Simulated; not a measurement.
# Ir3ScB, HSE06 with spin-orbit coupling: a self-consistent calculation at fixed positions

Program: an electronic-structure code (development build), plane waves with its own PAW datasets. The cell is strained, with displaced atoms. It was generated, and needn't be a real material.

## Input

Lengths are in Å, energies in eV and positions fractional. Keys for the starting density, mixing and convergence are left out.

```yaml
crystal:
  lattice:
    - [3.90596, 0.002074, 0.016612]
    - [0.002074, 4.1447, -0.008089]
    - [0.016612, -0.008089, 4.004851]
  atoms:
    - { symbol: Ir, position: [0.006631, 0.498665, 0.489679] }
    - { symbol: Ir, position: [0.521454, 0.987877, 0.498705] }
    - { symbol: Ir, position: [0.485163, 0.481523, 0.001804] }
    - { symbol: Sc, position: [0.998806, 0.993163, 7.3e-05] }
    - { symbol: B, position: [0.492315, 0.498735, 0.490207] }
kpoints:
  mp_grid: { grid: [3, 3, 3], shift: [0, 0, 0] }
magnetization:
  noncollinear: true
  spin_orbit: true
scf:
  occupations: { method: gaussian, width: 0.0186 }
hamiltonian:
  pseudopotentials: { kind: paw_fr }
  xc: hse06
basis:
  ecutwfc: 420
```

## Result

The hybrid ran on the mesh above. Its free energy and density were then corrected to a 5×4×5 mesh, by adding the change that a PBE run showed between the two meshes.

- Free energy: -38136.4565 eV per cell, -7627.2913 eV per atom (its zero depends on the PAW datasets)
- Valence electrons: 65
- k-points at the start of the run: 14
- Spin: spinor wavefunctions, with every site's spin moment under 0.01 μB

Electrons near each atom are the smooth valence density's integral over a sphere (radii in Å: Ir 1.40, Sc 1.40, B 1.15). The spheres may overlap, only waves up to 11 Å⁻¹ are summed, and the values aren't ionic charges.

| Atom | Electrons |
|---|---|
| Ir 1 | 16.59 |
| Ir 2 | 16.38 |
| Ir 3 | 16.49 |
| Sc 4 | 9.75 |
| B 5 | 4.36 |

Long-wave Fourier components of the smooth valence density, as its integral over the cell times exp(-iG·r), in electrons:

| h k l | d, Å | Re | Im |
|---|---|---|---|
| 0 1 0 | 4.145 | -6.70 | -0.28 |
| 0 0 1 | 4.005 | -6.54 | -1.18 |
| 1 0 0 | 3.906 | -6.29 | -0.05 |
| 0 1 -1 | 2.886 | -2.18 | -2.25 |
| 0 1 1 | 2.874 | -2.20 | -0.77 |
| 1 1 0 | 2.844 | -2.42 | 3.22 |
| 1 -1 0 | 2.841 | -2.01 | 2.11 |
| 1 0 1 | 2.808 | -2.24 | -1.95 |
| 1 0 -1 | 2.784 | -2.17 | -1.26 |
| 1 -1 1 | 2.327 | 25.6 | -1.91 |
| 1 1 1 | 2.322 | 25.6 | 1.41 |
| 1 1 -1 | 2.315 | 25.4 | 0.65 |
| 1 -1 -1 | 2.308 | 25.2 | -2.63 |
| 0 2 0 | 2.072 | 22.7 | 2.78 |

A later search on this cell and these settings reached a state 1.3 meV per atom lower, so the state above isn't the ground state.
